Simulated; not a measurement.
# Se6Cl2Hg2Bi4, r2SCAN: a self-consistent calculation at fixed positions

Program: an electronic-structure code (development build), plane waves with its own PAW datasets. The cell is a known structure type with other elements put in, then strained and with its atoms displaced. It was generated, and needn't be a real material.

## Input

Lengths are in Å, energies in eV and positions fractional. Keys for the starting density, mixing and convergence are left out.

```yaml
crystal:
  lattice:
    - [7.922179, 0.055509, -0.170119]
    - [0.028588, 4.091345, -0.077704]
    - [-2.938537, -0.223253, 10.712661]
  atoms:
    - { symbol: Se, position: [0.039717, 0.247841, 0.15314] }
    - { symbol: Se, position: [0.949318, 0.72416, 0.842394] }
    - { symbol: Se, position: [0.199222, 0.246441, 0.670512] }
    - { symbol: Se, position: [0.7882, 0.74038, 0.324892] }
    - { symbol: Cl, position: [0.606207, 0.250016, 0.905911] }
    - { symbol: Cl, position: [0.402123, 0.740037, 0.100413] }
    - { symbol: Hg, position: [0.04904, 0.258643, 0.411947] }
    - { symbol: Hg, position: [0.9457, 0.743176, 0.586381] }
    - { symbol: Se, position: [0.699829, 0.240177, 0.589251] }
    - { symbol: Se, position: [0.307159, 0.741432, 0.4201] }
    - { symbol: Bi, position: [0.53421, 0.266138, 0.348289] }
    - { symbol: Bi, position: [0.462311, 0.773975, 0.653128] }
    - { symbol: Bi, position: [0.193259, 0.24235, 0.93158] }
    - { symbol: Bi, position: [0.817744, 0.760074, 0.073775] }
kpoints:
  mp_grid: { grid: [3, 5, 2], shift: [0.5, 0.5, 0.5] }
magnetization:
  spin_polarized: false
scf:
  occupations: { method: cold, width: 0.148 }
  lower_state_search: "off"
hamiltonian:
  pseudopotentials: { kind: paw }
  xc: r2scan
basis:
  ecutwfc: 500
```

## Result

- Free energy: -112340.3453 eV per cell, -8024.3104 eV per atom (its zero depends on the PAW datasets)
- Energy extrapolated to zero smearing: -112340.3392 eV per cell
- Valence electrons: 210
- k-points at the start of the run: 15
- Spin: not polarised

Electrons near each atom are the smooth valence density's integral over a sphere (radii in Å: Se 1.40, Cl 1.28, Hg 1.40, Bi 1.40). The spheres may overlap, only waves up to 11 Å⁻¹ are summed, and the values aren't ionic charges.

| Atom | Electrons |
|---|---|
| Se 1 | 15.11 |
| Se 2 | 15.02 |
| Se 3 | 15.06 |
| Se 4 | 15.06 |
| Cl 5 | 6.22 |
| Cl 6 | 6.21 |
| Hg 7 | 18.61 |
| Hg 8 | 18.61 |
| Se 9 | 15.09 |
| Se 10 | 15.15 |
| Bi 11 | 12.70 |
| Bi 12 | 12.75 |
| Bi 13 | 12.62 |
| Bi 14 | 12.70 |

Long-wave Fourier components of the smooth valence density, as its integral over the cell times exp(-iG·r), in electrons:

| h k l | d, Å | Re | Im |
|---|---|---|---|
| 0 0 1 | 10.641 | -36.3 | 0.08 |
| 1 0 0 | 7.595 | 36.0 | 1.75 |
| 1 0 -1 | 7.233 | -2.46 | -0.14 |
| 1 0 1 | 5.487 | 13.9 | 0.81 |
| 0 0 2 | 5.321 | 13.6 | -1.92 |
| 1 0 -2 | 5.093 | -2.68 | -0.51 |
| 0 1 0 | 4.089 | -2.44 | -0.27 |
| 2 0 -1 | 3.951 | -5.60 | 1.68 |
| 1 0 2 | 3.870 | 11.9 | -4.06 |
| 0 1 -1 | 3.866 | 4.23 | -2.68 |
| 2 0 0 | 3.797 | 10.4 | 2.56 |
| 0 1 1 | 3.769 | -2.50 | 1.29 |
| 1 0 -3 | 3.635 | -5.06 | 1.19 |
| 2 0 -2 | 3.616 | -13.0 | 1.55 |

This state isn't known to be the ground state.
